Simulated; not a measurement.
# K2F6RhNa, PBE: a self-consistent calculation at fixed positions

Program: an electronic-structure code (development build), plane waves with its own PAW datasets. The cell is disordered. It was generated, and needn't be a real material.

## Input

Lengths are in Å, energies in eV and positions fractional. Keys for the starting density, mixing and convergence are left out.

```yaml
crystal:
  lattice:
    - [6.401052, -0.341146, 1.102907]
    - [-0.997951, 4.220217, 0.248188]
    - [-1.210868, 0.587426, 5.854307]
  atoms:
    - { symbol: K, position: [0.01959, 0.276993, 0.854902] }
    - { symbol: K, position: [0.210498, 0.946981, 0.370086] }
    - { symbol: F, position: [0.808505, 0.657879, 0.617019] }
    - { symbol: F, position: [0.176534, 0.850148, 0.803628] }
    - { symbol: F, position: [0.780872, 0.231514, 0.49689] }
    - { symbol: F, position: [0.663869, 0.598082, 0.853928] }
    - { symbol: F, position: [0.856663, 0.129223, 0.264372] }
    - { symbol: F, position: [0.878377, 0.518822, 0.267011] }
    - { symbol: Rh, position: [0.571981, 0.602935, 0.342326] }
    - { symbol: Na, position: [0.524306, 0.056821, 0.804898] }
kpoints:
  mp_grid: { grid: [3, 5, 3], shift: [0.5, 0.0, 0.5] }
magnetization:
  spin_polarized: false
scf:
  occupations: { method: fermi_dirac }
  lower_state_search: "off"
hamiltonian:
  pseudopotentials: { kind: paw }
  xc: pbe
basis:
  ecutwfc: 420
```

## Result

- Free energy: -15803.8683 eV per cell, -1580.3868 eV per atom (its zero depends on the PAW datasets)
- Energy extrapolated to zero smearing: -15803.6628 eV per cell
- Valence electrons: 86
- k-points at the start of the run: 23
- Spin: not polarised

Electrons near each atom are the smooth valence density's integral over a sphere (radii in Å: K 1.40, F 0.96, Rh 1.40, Na 1.40). The spheres may overlap, only waves up to 11 Å⁻¹ are summed, and the values aren't ionic charges.

| Atom | Electrons |
|---|---|
| K 1 | 7.93 |
| K 2 | 7.88 |
| F 3 | 6.62 |
| F 4 | 6.71 |
| F 5 | 6.69 |
| F 6 | 6.61 |
| F 7 | 6.65 |
| F 8 | 6.67 |
| Rh 9 | 15.79 |
| Na 10 | 8.35 |

Long-wave Fourier components of the smooth valence density, as its integral over the cell times exp(-iG·r), in electrons:

| h k l | d, Å | Re | Im |
|---|---|---|---|
| 1 0 0 | 6.267 | 0.04 | 21.9 |
| 0 0 1 | 5.889 | -12.4 | -1.46 |
| 1 0 1 | 4.324 | 8.66 | -8.55 |
| 1 0 -1 | 4.259 | -4.05 | -9.16 |
| 0 1 0 | 4.106 | -4.32 | 5.18 |
| 1 -1 0 | 3.948 | 0.40 | -8.77 |
| 0 1 1 | 3.724 | 3.59 | 5.25 |
| 1 -1 -1 | 3.586 | -8.70 | 12.1 |
| 2 0 0 | 3.133 | -2.26 | -7.31 |
| 0 1 -1 | 3.098 | 3.32 | -11.1 |
| 1 1 0 | 3.080 | 6.89 | -26.5 |
| 1 -1 1 | 3.040 | 3.41 | -3.44 |
| 0 0 2 | 2.944 | -21.1 | 29.2 |
| 1 1 1 | 2.919 | -14.0 | -8.31 |

This state isn't known to be the ground state.
